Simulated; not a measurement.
# H6K2Ni, r2SCAN: a self-consistent calculation at fixed positions

Program: an electronic-structure code (development build), plane waves with its own PAW datasets. The cell is a known structure type with other elements put in, at an estimated volume. It was generated, and needn't be a real material.

## Input

Lengths are in Å, energies in eV and positions fractional. Keys for the starting density, mixing and convergence are left out.

```yaml
crystal:
  lattice:
    - [5.39704223, 0.0, 0.0]
    - [-2.69852112, 4.6739775, 0.0]
    - [0.0, 0.0, 4.3358701]
  atoms:
    - { symbol: H, position: [0.1626, 0.8374, 0.226] }
    - { symbol: H, position: [0.1626, 0.3252, 0.226] }
    - { symbol: H, position: [0.6748, 0.8374, 0.226] }
    - { symbol: H, position: [0.8374, 0.1626, 0.774] }
    - { symbol: H, position: [0.3252, 0.1626, 0.774] }
    - { symbol: H, position: [0.8374, 0.6748, 0.774] }
    - { symbol: K, position: [0.3333, 0.6667, 0.7088] }
    - { symbol: K, position: [0.6667, 0.3333, 0.2912] }
    - { symbol: Ni, position: [0.0, 0.0, 0.0] }
kpoints:
  mp_grid: { grid: [4, 4, 4], shift: [0.0, 0.0, 0.5] }
magnetization:
  spin_polarized: false
scf:
  occupations: { method: cold, width: 0.015 }
  lower_state_search: "off"
hamiltonian:
  pseudopotentials: { kind: paw }
  xc: r2scan
basis:
  ecutwfc: 500
```

## Result

- Free energy: -9025.3419 eV per cell, -1002.8158 eV per atom (its zero depends on the PAW datasets)
- Energy extrapolated to zero smearing: -9025.3419 eV per cell
- Valence electrons: 42
- k-points at the start of the run: 20
- Spin: not polarised

Electrons near each atom are the smooth valence density's integral over a sphere (radii in Å: H 0.66, K 1.40, Ni 1.38). The spheres may overlap, only waves up to 11 Å⁻¹ are summed, and the values aren't ionic charges.

| Atom | Electrons |
|---|---|
| H 1 | 0.60 |
| H 2 | 0.60 |
| H 3 | 0.60 |
| H 4 | 0.60 |
| H 5 | 0.60 |
| H 6 | 0.60 |
| K 7 | 7.88 |
| K 8 | 7.88 |
| Ni 9 | 17.51 |

Long-wave Fourier components of the smooth valence density, as its integral over the cell times exp(-iG·r), in electrons:

| h k l | d, Å | Re | Im |
|---|---|---|---|
| 1 0 0 | 4.674 | 10.2 | 0.00 |
| 0 1 0 | 4.674 | 10.2 | 0.00 |
| 1 -1 0 | 4.674 | 10.2 | 0.00 |
| 0 0 1 | 4.336 | 13.0 | 0.00 |
| 0 1 1 | 3.179 | 7.54 | 0.00 |
| 0 1 -1 | 3.179 | 23.0 | 0.00 |
| 1 0 1 | 3.179 | 23.0 | 0.00 |
| 1 0 -1 | 3.179 | 7.54 | 0.00 |
| 1 -1 1 | 3.179 | 7.55 | 0.00 |
| 1 -1 -1 | 3.179 | 23.0 | 0.00 |
| 1 1 0 | 2.699 | 20.5 | 0.00 |
| 2 -1 0 | 2.699 | 20.5 | 0.00 |
| 1 -2 0 | 2.699 | 20.5 | 0.00 |
| 2 0 0 | 2.337 | 6.17 | 0.00 |

This state isn't known to be the ground state.
